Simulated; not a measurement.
# La2Bi2, a composed functional: a self-consistent calculation at fixed positions

Program: an electronic-structure code (development build), plane waves with its own PAW datasets. The cell is strained, with displaced atoms. It was generated, and needn't be a real material.

## Input

Lengths are in Å, energies in eV and positions fractional. Keys for the starting density, mixing and convergence are left out.

```yaml
crystal:
  lattice:
    - [-3.175201, 6.614596, 3.152962]
    - [3.290287, -0.055901, 3.37985]
    - [3.3358, 3.438305, -0.101414]
  atoms:
    - { symbol: La, position: [0.002344, 0.953518, 0.001835] }
    - { symbol: La, position: [0.502131, 0.45979, 0.019658] }
    - { symbol: Bi, position: [0.259228, 0.766837, 0.479271] }
    - { symbol: Bi, position: [0.773167, 0.27144, 0.516135] }
kpoints:
  mp_grid: { grid: [3, 5, 5], shift: [0.5, 0.0, 0.0] }
magnetization:
  spin_polarized: false
scf:
  occupations: { method: gaussian, width: 0.0128 }
  lower_state_search: "off"
hamiltonian:
  pseudopotentials: { kind: paw }
  xc:
    exchange: { pbe: { weight: 1.0, kappa: 1.257, mu: 0.2783 } }
    correlation: lda
basis:
  ecutwfc: 420
```

## Result

- Free energy: -37994.8178 eV per cell, -9498.7045 eV per atom (its zero depends on the PAW datasets)
- Energy extrapolated to zero smearing: -37994.8178 eV per cell
- Valence electrons: 52
- k-points at the start of the run: 38
- Spin: not polarised

Electrons near each atom are the smooth valence density's integral over a sphere (radii in Å: La 1.40, Bi 1.40). The spheres may overlap, only waves up to 11 Å⁻¹ are summed, and the values aren't ionic charges.

| Atom | Electrons |
|---|---|
| La 1 | 8.22 |
| La 2 | 8.19 |
| Bi 3 | 13.13 |
| Bi 4 | 13.13 |

Long-wave Fourier components of the smooth valence density, as its integral over the cell times exp(-iG·r), in electrons:

| h k l | d, Å | Re | Im |
|---|---|---|---|
| 1 0 0 | 7.478 | 1.18 | -0.13 |
| 1 0 1 | 4.172 | -3.32 | 0.98 |
| 0 1 0 | 4.120 | -0.35 | 0.27 |
| 0 1 1 | 3.996 | 2.52 | 0.60 |
| 0 0 1 | 3.980 | -8.83 | -1.10 |
| 1 -1 0 | 3.908 | -9.33 | -3.66 |
| 1 1 1 | 3.827 | -8.32 | 6.24 |
| 2 0 0 | 3.739 | -8.23 | 3.67 |
| 2 0 1 | 3.380 | 27.0 | -4.25 |
| 1 1 0 | 3.369 | 26.8 | -1.55 |
| 1 -1 -1 | 3.283 | 26.4 | -1.90 |
| 1 0 -1 | 3.092 | 1.22 | -0.62 |
| 2 -1 0 | 3.046 | -1.22 | -0.07 |
| 2 1 1 | 3.020 | -3.40 | 1.66 |

This state isn't known to be the ground state.
